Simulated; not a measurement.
# H3LiEu, PBE: a self-consistent calculation at fixed positions

Program: an electronic-structure code (development build), plane waves with its own PAW datasets. The cell is a slab in vacuum. It was generated, and needn't be a real material.

## Input

Lengths are in Å, energies in eV and positions fractional. Keys for the starting density, mixing and convergence are left out.

```yaml
crystal:
  lattice:
    - [3.650342, 0.0, 0.0]
    - [0.089517, 3.676083, 0.0]
    - [0.0, 0.0, 11.111215]
  atoms:
    - { symbol: H, position: [0.0063, 0.529808, 0.077292] }
    - { symbol: H, position: [0.943716, 0.998537, 0.257745] }
    - { symbol: H, position: [0.440369, 0.017122, 0.092269] }
    - { symbol: Li, position: [0.977428, 0.992161, 0.083568] }
    - { symbol: Eu, position: [0.483257, 0.500554, 0.235459] }
kpoints:
  mp_grid: { grid: [5, 5, 1], shift: [0.0, 0.0, 0.0] }
magnetization:
  spin_polarized: false
scf:
  occupations: { method: fermi_dirac }
  lower_state_search: "off"
hamiltonian:
  pseudopotentials: { kind: paw }
  xc: pbe
basis:
  ecutwfc: 420
```

## Result

- Free energy: -9013.3397 eV per cell, -1802.6679 eV per atom (its zero depends on the PAW datasets)
- Energy extrapolated to zero smearing: -9012.8990 eV per cell
- Valence electrons: 23
- k-points at the start of the run: 13
- Spin: not polarised

Electrons near each atom are the smooth valence density's integral over a sphere (radii in Å: H 0.66, Li 1.40, Eu 1.40). The spheres may overlap, only waves up to 11 Å⁻¹ are summed, and the values aren't ionic charges.

| Atom | Electrons |
|---|---|
| H 1 | 0.64 |
| H 2 | 0.62 |
| H 3 | 0.66 |
| Li 4 | 3.08 |
| Eu 5 | 14.75 |

Long-wave Fourier components of the smooth valence density, as its integral over the cell times exp(-iG·r), in electrons:

| h k l | d, Å | Re | Im |
|---|---|---|---|
| 0 0 1 | 11.111 | 5.68 | -19.5 |
| 0 0 2 | 5.556 | -12.5 | -6.41 |
| 0 0 3 | 3.704 | -3.14 | 8.03 |
| 0 1 0 | 3.676 | -8.31 | 0.23 |
| 1 0 0 | 3.649 | -8.22 | -0.93 |
| 0 1 1 | 3.490 | 0.70 | 9.02 |
| 0 1 -1 | 3.490 | 0.46 | -8.70 |
| 1 0 1 | 3.467 | -0.17 | 8.74 |
| 1 0 -1 | 3.467 | 1.56 | -9.12 |
| 0 1 2 | 3.066 | 9.85 | 0.21 |
| 0 1 -2 | 3.066 | 9.58 | -0.10 |
| 1 0 2 | 3.050 | 9.65 | 1.00 |
| 1 0 -2 | 3.050 | 10.2 | 0.47 |
| 0 0 4 | 2.778 | 7.46 | 0.32 |

This state isn't known to be the ground state.
